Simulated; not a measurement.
# I6PtRb2, PBE: a self-consistent calculation at fixed positions

Program: an electronic-structure code (development build), plane waves with its own PAW datasets. The cell is a known structure type with other elements put in, at an estimated volume. It was generated, and needn't be a real material.

## Input

Lengths are in Å, energies in eV and positions fractional. Keys for the starting density, mixing and convergence are left out.

```yaml
crystal:
  lattice:
    - [0.0, 5.638218, 5.638218]
    - [5.638218, 0.0, 5.638218]
    - [5.638218, 5.638218, 0.0]
  atoms:
    - { symbol: I, position: [0.762, 0.238, 0.238] }
    - { symbol: I, position: [0.238, 0.762, 0.238] }
    - { symbol: I, position: [0.238, 0.762, 0.762] }
    - { symbol: I, position: [0.762, 0.238, 0.762] }
    - { symbol: I, position: [0.238, 0.238, 0.762] }
    - { symbol: I, position: [0.762, 0.762, 0.238] }
    - { symbol: Pt, position: [0.0, 0.0, 0.0] }
    - { symbol: Rb, position: [0.25, 0.25, 0.25] }
    - { symbol: Rb, position: [0.75, 0.75, 0.75] }
kpoints:
  mp_grid: { grid: [3, 3, 3], shift: [0.0, 0.0, 0.0] }
magnetization:
  spin_polarized: false
scf:
  occupations: { method: fermi_dirac }
  lower_state_search: "off"
hamiltonian:
  pseudopotentials: { kind: paw }
  xc: pbe
basis:
  ecutwfc: 420
```

## Result

- Free energy: -64142.1692 eV per cell, -7126.9077 eV per atom (its zero depends on the PAW datasets)
- Energy extrapolated to zero smearing: -64142.1600 eV per cell
- Valence electrons: 138
- k-points at the start of the run: 4
- Spin: not polarised

Electrons near each atom are the smooth valence density's integral over a sphere (radii in Å: I 1.40, Pt 1.40, Rb 1.40). The spheres may overlap, only waves up to 11 Å⁻¹ are summed, and the values aren't ionic charges.

| Atom | Electrons |
|---|---|
| I 1 | 15.10 |
| I 2 | 15.10 |
| I 3 | 15.10 |
| I 4 | 15.10 |
| I 5 | 15.10 |
| I 6 | 15.10 |
| Pt 7 | 16.96 |
| Rb 8 | 7.44 |
| Rb 9 | 7.44 |

Long-wave Fourier components of the smooth valence density, as its integral over the cell times exp(-iG·r), in electrons:

| h k l | d, Å | Re | Im |
|---|---|---|---|
| 0 0 1 | 6.511 | 22.8 | 0.00 |
| 0 1 0 | 6.511 | 22.8 | 0.00 |
| 1 0 0 | 6.511 | 22.8 | 0.00 |
| 1 1 1 | 6.511 | 22.8 | 0.00 |
| 0 1 1 | 5.638 | 30.6 | 0.00 |
| 1 0 1 | 5.638 | 30.6 | 0.00 |
| 1 1 0 | 5.638 | 30.6 | 0.00 |
| 0 1 -1 | 3.987 | -0.15 | 0.00 |
| 1 0 -1 | 3.987 | -0.15 | 0.00 |
| 1 1 2 | 3.987 | -0.15 | 0.00 |
| 1 2 1 | 3.987 | -0.15 | 0.00 |
| 1 -1 0 | 3.987 | -0.15 | 0.00 |
| 2 1 1 | 3.987 | -0.15 | 0.00 |
| 0 1 2 | 3.400 | 10.3 | 0.00 |

This state isn't known to be the ground state.
